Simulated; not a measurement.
# Pd5I2Al, PBE +U with spin-orbit coupling: a self-consistent calculation at fixed positions

Program: an electronic-structure code (development build), plane waves with its own PAW datasets. The cell matches entry 1527794 of the Crystallography Open Database, at 0.997 times its volume per atom.

## Input

Lengths are in Å, energies in eV and positions fractional. Keys for the starting density, mixing and convergence are left out.

```yaml
crystal:
  lattice:
    - [0.0, 4.047727, 0.0]
    - [4.047727, 0.0, 0.0]
    - [2.023863, 2.023863, -9.769187]
  atoms:
    - { symbol: Pd, position: [0.0, 0.0, 0.0], spin: 1, spin_axis: [0.19881, 0.19881, -0.95966] }
    - { symbol: I, position: [0.18277, 0.18277, 0.63446] }
    - { symbol: I, position: [0.81723, 0.81723, 0.36554] }
    - { symbol: Pd, position: [0.58894, 0.08894, 0.82212], spin: 1, spin_axis: [0.19881, 0.19881, -0.95966] }
    - { symbol: Pd, position: [0.08894, 0.58894, 0.82212], spin: 1, spin_axis: [0.19881, 0.19881, -0.95966] }
    - { symbol: Pd, position: [0.41106, 0.91106, 0.17788], spin: 1, spin_axis: [0.19881, 0.19881, -0.95966] }
    - { symbol: Pd, position: [0.91106, 0.41106, 0.17788], spin: 1, spin_axis: [0.19881, 0.19881, -0.95966] }
    - { symbol: Al, position: [0.5, 0.5, 0.0] }
kpoints:
  mp_grid: { grid: [5, 5, 2], shift: [0.5, 0.5, 0.5] }
magnetization:
  noncollinear: true
  spin_orbit: true
scf:
  occupations: { method: cold, width: 0.2947 }
hamiltonian:
  pseudopotentials: { kind: paw_fr }
  xc: pbe
  hubbard:
    sites: [{ species: Pd, l: d, u_eff: 1.53 }]
    projectors: all-electron-ortho-atomic
basis:
  ecutwfc: 420
```

## Result

- Free energy: -50445.1009 eV per cell, -6305.6376 eV per atom (its zero depends on the PAW datasets)
- Energy extrapolated to zero smearing: -50445.1203 eV per cell
- Valence electrons: 127
- k-points at the start of the run: 15
- Spin: spinor wavefunctions, with every site's spin moment under 0.01 μB

Electrons near each atom are the smooth valence density's integral over a sphere (radii in Å: Pd 1.40, I 1.40, Al 1.40). The spheres may overlap, only waves up to 11 Å⁻¹ are summed, and the values aren't ionic charges.

| Atom | Electrons |
|---|---|
| Pd 1 | 17.52 |
| I 2 | 15.12 |
| I 3 | 15.12 |
| Pd 4 | 17.44 |
| Pd 5 | 17.44 |
| Pd 6 | 17.44 |
| Pd 7 | 17.44 |
| Al 8 | 2.21 |

Eigenvalues of the Hubbard occupation matrices (spin and orbital together):

- Pd 1 4d: 0.89 0.89 0.92 0.92 0.93 0.93 0.96 0.96 0.99 0.99
- Pd 4 4d: 0.88 0.88 0.95 0.95 0.96 0.96 0.97 0.97 0.98 0.98
- Pd 5 4d: 0.88 0.88 0.95 0.95 0.96 0.96 0.97 0.97 0.98 0.98
- Pd 6 4d: 0.88 0.88 0.95 0.95 0.96 0.96 0.97 0.97 0.98 0.98
- Pd 7 4d: 0.88 0.88 0.95 0.95 0.96 0.96 0.97 0.97 0.98 0.98

Long-wave Fourier components of the smooth valence density, as its integral over the cell times exp(-iG·r), in electrons:

| h k l | d, Å | Re | Im |
|---|---|---|---|
| 0 0 1 | 9.769 | 28.7 | 0.00 |
| 0 0 2 | 4.885 | -23.8 | 0.00 |
| 0 1 0 | 3.964 | 22.8 | 0.00 |
| 1 0 0 | 3.964 | 22.8 | 0.00 |
| 0 1 1 | 3.964 | 22.8 | 0.00 |
| 1 0 1 | 3.964 | 22.8 | 0.00 |
| 0 1 -1 | 3.438 | -9.27 | 0.00 |
| 1 0 -1 | 3.438 | -9.27 | 0.00 |
| 0 1 2 | 3.438 | -9.26 | 0.00 |
| 1 0 2 | 3.438 | -9.26 | 0.00 |
| 0 0 3 | 3.256 | -17.8 | 0.00 |
| 1 -1 0 | 2.862 | -14.0 | 0.00 |
| 1 1 1 | 2.862 | -14.0 | 0.00 |
| 0 1 -2 | 2.811 | 27.1 | 0.00 |

This state isn't known to be the ground state.
